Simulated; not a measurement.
# O3PbTi, r2SCAN +U: a self-consistent calculation at fixed positions

Program: an electronic-structure code (development build), plane waves with its own PAW datasets. The cell is strained, with displaced atoms. It was generated, and needn't be a real material.

## Input

Lengths are in Å, energies in eV and positions fractional. Keys for the starting density, mixing and convergence are left out.

```yaml
crystal:
  lattice:
    - [3.95868434, -0.01447924, -0.00825896]
    - [-0.01447924, 3.93604031, -0.03860917]
    - [-0.00874745, -0.04089275, 4.1845299]
  atoms:
    - { symbol: O, position: [0.50476178, 0.01112396, 0.63382448] }
    - { symbol: O, position: [0.97740657, 0.51001481, 0.60668225] }
    - { symbol: O, position: [0.51000416, 0.48986412, 0.11095993] }
    - { symbol: Pb, position: [0.99435582, 0.99564477, 0.98736295] }
    - { symbol: Ti, position: [0.4974014, 0.51853522, 0.51903436] }
kpoints:
  mp_grid: { grid: [5, 5, 4], shift: [0.5, 0.0, 0.5] }
magnetization:
  spin_polarized: true
scf:
  occupations: { method: gaussian, width: 0.038 }
hamiltonian:
  pseudopotentials: { kind: paw }
  xc: r2scan
  hubbard:
    projectors: atomic
    sites: [{ species: Ti, l: d, u: 3.54, j: 0.72 }]
basis:
  ecutwfc: 500
```

## Result

- Free energy: -16132.5171 eV per cell, -3226.5034 eV per atom (its zero depends on the PAW datasets)
- Energy extrapolated to zero smearing: -16132.5171 eV per cell
- Valence electrons: 44
- k-points at the start of the run: 50
- Spin: collinear, with every site's spin moment under 0.01 μB

Electrons near each atom are the smooth valence density's integral over a sphere (radii in Å: O 0.95, Pb 1.40, Ti 1.40). The spheres may overlap, only waves up to 11 Å⁻¹ are summed, and the values aren't ionic charges.

| Atom | Electrons |
|---|---|
| O 1 | 5.73 |
| O 2 | 5.73 |
| O 3 | 5.76 |
| Pb 4 | 11.83 |
| Ti 5 | 11.97 |

Eigenvalues of the Hubbard occupation matrices (spin up; spin down):

- Ti 5 3d: 0.24 0.33 0.33 0.44 0.47; 0.24 0.33 0.33 0.44 0.47

Long-wave Fourier components of the smooth valence density, as the integral over the cell of the density times exp(-iG·r), in electrons:

| h k l | d, Å | Re | Im |
|---|---|---|---|
| 0 0 1 | 4.184 | -2.66 | 5.56 |
| 1 0 0 | 3.959 | -4.34 | 1.41 |
| 0 1 0 | 3.935 | -4.24 | 0.88 |
| 0 1 -1 | 2.895 | 11.4 | -3.95 |
| 1 0 -1 | 2.882 | 10.5 | -2.00 |
| 1 0 1 | 2.869 | 9.77 | 1.94 |
| 0 1 1 | 2.839 | 10.7 | 2.25 |
| 1 -1 0 | 2.801 | 9.33 | -0.67 |
| 1 1 0 | 2.781 | 9.25 | -0.18 |
| 1 -1 1 | 2.340 | 8.19 | -6.70 |
| 1 1 -1 | 2.334 | 8.05 | 7.25 |
| 1 -1 -1 | 2.316 | 7.70 | 5.88 |
| 1 1 1 | 2.298 | 7.80 | -5.36 |
| 0 0 2 | 2.092 | 10.4 | -10.1 |

This state isn't known to be the ground state.
